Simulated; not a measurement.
# Pd2H8Rb4, a composed functional: a self-consistent calculation at fixed positions

Program: an electronic-structure code (development build), plane waves with its own PAW datasets. The cell is strained, with displaced atoms. It was generated, and needn't be a real material.

## Input

Lengths are in Å, energies in eV and positions fractional. Keys for the starting density, mixing and convergence are left out.

```yaml
crystal:
  lattice:
    - [5.698142, 0.039911, 0.00709]
    - [0.039911, 5.657309, 0.033606]
    - [0.010337, 0.048993, 8.231009]
  atoms:
    - { symbol: Pd, position: [0.026853, 0.992409, 0.00231] }
    - { symbol: Pd, position: [0.499922, 0.487677, 0.502035] }
    - { symbol: H, position: [0.191491, 0.192358, 0.999985] }
    - { symbol: H, position: [0.285773, 0.704515, 0.503241] }
    - { symbol: H, position: [0.796846, 0.801946, 0.988935] }
    - { symbol: H, position: [0.702368, 0.299741, 0.487437] }
    - { symbol: H, position: [0.999751, 0.991277, 0.199242] }
    - { symbol: H, position: [0.512756, 0.472947, 0.704205] }
    - { symbol: H, position: [0.496438, 0.482924, 0.294598] }
    - { symbol: H, position: [0.99796, 0.029915, 0.799668] }
    - { symbol: Rb, position: [0.03408, 0.471216, 0.248712] }
    - { symbol: Rb, position: [0.982309, 0.473474, 0.7639] }
    - { symbol: Rb, position: [0.511237, 0.010924, 0.250951] }
    - { symbol: Rb, position: [0.481782, 0.983407, 0.746763] }
kpoints:
  mp_grid: { grid: [3, 3, 3], shift: [0.5, 0.5, 0.0] }
magnetization:
  spin_polarized: false
scf:
  occupations: { method: fermi_dirac }
  lower_state_search: "off"
hamiltonian:
  pseudopotentials: { kind: paw }
  xc: { exchange: { b88: 0.18, rpw86: 0.82 }, correlation: pbesol }
basis:
  ecutwfc: 420
```

## Result

- Free energy: -27403.1773 eV per cell, -1957.3698 eV per atom (its zero depends on the PAW datasets)
- Energy extrapolated to zero smearing: -27403.1773 eV per cell
- Valence electrons: 80
- k-points at the start of the run: 14
- Spin: not polarised

Electrons near each atom are the smooth valence density's integral over a sphere (radii in Å: Pd 1.40, H 0.66, Rb 1.40). The spheres may overlap, only waves up to 11 Å⁻¹ are summed, and the values aren't ionic charges.

| Atom | Electrons |
|---|---|
| Pd 1 | 17.78 |
| Pd 2 | 17.65 |
| H 3 | 0.80 |
| H 4 | 0.67 |
| H 5 | 0.68 |
| H 6 | 0.74 |
| H 7 | 0.71 |
| H 8 | 0.69 |
| H 9 | 0.68 |
| H 10 | 0.69 |
| Rb 11 | 7.47 |
| Rb 12 | 7.48 |
| Rb 13 | 7.47 |
| Rb 14 | 7.47 |

Long-wave Fourier components of the smooth valence density, as its integral over the cell times exp(-iG·r), in electrons:

| h k l | d, Å | Re | Im |
|---|---|---|---|
| 0 0 1 | 8.231 | 0.59 | -0.05 |
| 1 0 0 | 5.698 | -0.23 | -3.62 |
| 0 1 0 | 5.657 | 0.27 | -2.93 |
| 1 0 1 | 4.690 | 31.7 | -2.62 |
| 0 1 1 | 4.688 | 30.4 | 1.40 |
| 1 0 -1 | 4.679 | 33.6 | -2.11 |
| 0 1 -1 | 4.636 | 32.3 | 2.16 |
| 0 0 2 | 4.115 | 5.94 | 0.14 |
| 1 1 0 | 4.043 | 9.63 | -2.36 |
| 1 -1 0 | 3.986 | 9.34 | -1.90 |
| 1 1 1 | 3.643 | 0.07 | -2.82 |
| 1 1 -1 | 3.614 | -6.97 | -3.14 |
| 1 -1 -1 | 3.597 | 1.05 | -1.22 |
| 1 -1 1 | 3.578 | 4.22 | -1.87 |

This state isn't known to be the ground state.
